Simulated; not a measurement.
# Co2O4H4, PBE: a self-consistent calculation at fixed positions

Program: an electronic-structure code (development build), plane waves with its own PAW datasets. The cell is disordered. It was generated, and needn't be a real material.

## Input

Lengths are in Å, energies in eV and positions fractional. Keys for the starting density, mixing and convergence are left out.

```yaml
crystal:
  lattice:
    - [4.801173, -0.118941, 0.649154]
    - [0.124298, 4.118044, 1.517014]
    - [-1.089747, 0.575433, 4.769162]
  atoms:
    - { symbol: Co, position: [0.241305, 0.237793, 0.870922] }
    - { symbol: Co, position: [0.545954, 0.805778, 0.539684] }
    - { symbol: O, position: [0.252763, 0.615566, 0.127816] }
    - { symbol: O, position: [0.878905, 0.99136, 0.179629] }
    - { symbol: O, position: [0.649039, 0.687962, 0.079419] }
    - { symbol: O, position: [0.112603, 0.188126, 0.397565] }
    - { symbol: H, position: [0.676194, 0.121972, 0.836158] }
    - { symbol: H, position: [0.942051, 0.479075, 0.044823] }
    - { symbol: H, position: [0.539871, 0.358993, 0.38731] }
    - { symbol: H, position: [0.846203, 0.131329, 0.611827] }
kpoints:
  mp_grid: { grid: [4, 5, 4], shift: [0.0, 0.0, 0.5] }
magnetization:
  spin_polarized: false
scf:
  occupations: { method: fermi_dirac }
  lower_state_search: "off"
hamiltonian:
  pseudopotentials: { kind: paw }
  xc: pbe
basis:
  ecutwfc: 420
```

## Result

- Free energy: -12563.8764 eV per cell, -1256.3876 eV per atom (its zero depends on the PAW datasets)
- Energy extrapolated to zero smearing: -12563.6285 eV per cell
- Valence electrons: 62
- k-points at the start of the run: 40
- Spin: not polarised

Electrons near each atom are the smooth valence density's integral over a sphere (radii in Å: Co 1.39, O 0.95, H 0.66). The spheres may overlap, only waves up to 11 Å⁻¹ are summed, and the values aren't ionic charges.

| Atom | Electrons |
|---|---|
| Co 1 | 15.85 |
| Co 2 | 15.84 |
| O 3 | 5.30 |
| O 4 | 5.30 |
| O 5 | 5.34 |
| O 6 | 5.32 |
| H 7 | 0.46 |
| H 8 | 0.42 |
| H 9 | 0.43 |
| H 10 | 0.48 |

Long-wave Fourier components of the smooth valence density, as the integral over the cell of the density times exp(-iG·r), in electrons:

| h k l | d, Å | Re | Im |
|---|---|---|---|
| 1 0 0 | 4.800 | -8.67 | -9.55 |
| 0 0 1 | 4.392 | 2.07 | 0.54 |
| 0 1 0 | 3.926 | 7.01 | 1.13 |
| 0 1 1 | 3.920 | 1.35 | -10.6 |
| 1 0 -1 | 3.469 | 1.97 | -2.69 |
| 1 1 0 | 3.204 | -17.2 | -12.7 |
| 1 -1 -1 | 3.054 | 5.87 | -12.7 |
| 1 0 1 | 3.052 | 16.3 | -14.4 |
| 1 1 1 | 3.019 | 4.25 | -1.50 |
| 1 -1 0 | 2.897 | 18.8 | 20.9 |
| 0 1 -1 | 2.437 | -13.3 | -10.9 |
| 0 1 2 | 2.433 | 25.2 | 11.6 |
| 2 0 0 | 2.400 | -5.42 | -10.4 |
| 1 1 -1 | 2.302 | -3.52 | 21.3 |

This state isn't known to be the ground state. Spin polarisation was switched off, and a magnetic state may lie much lower.
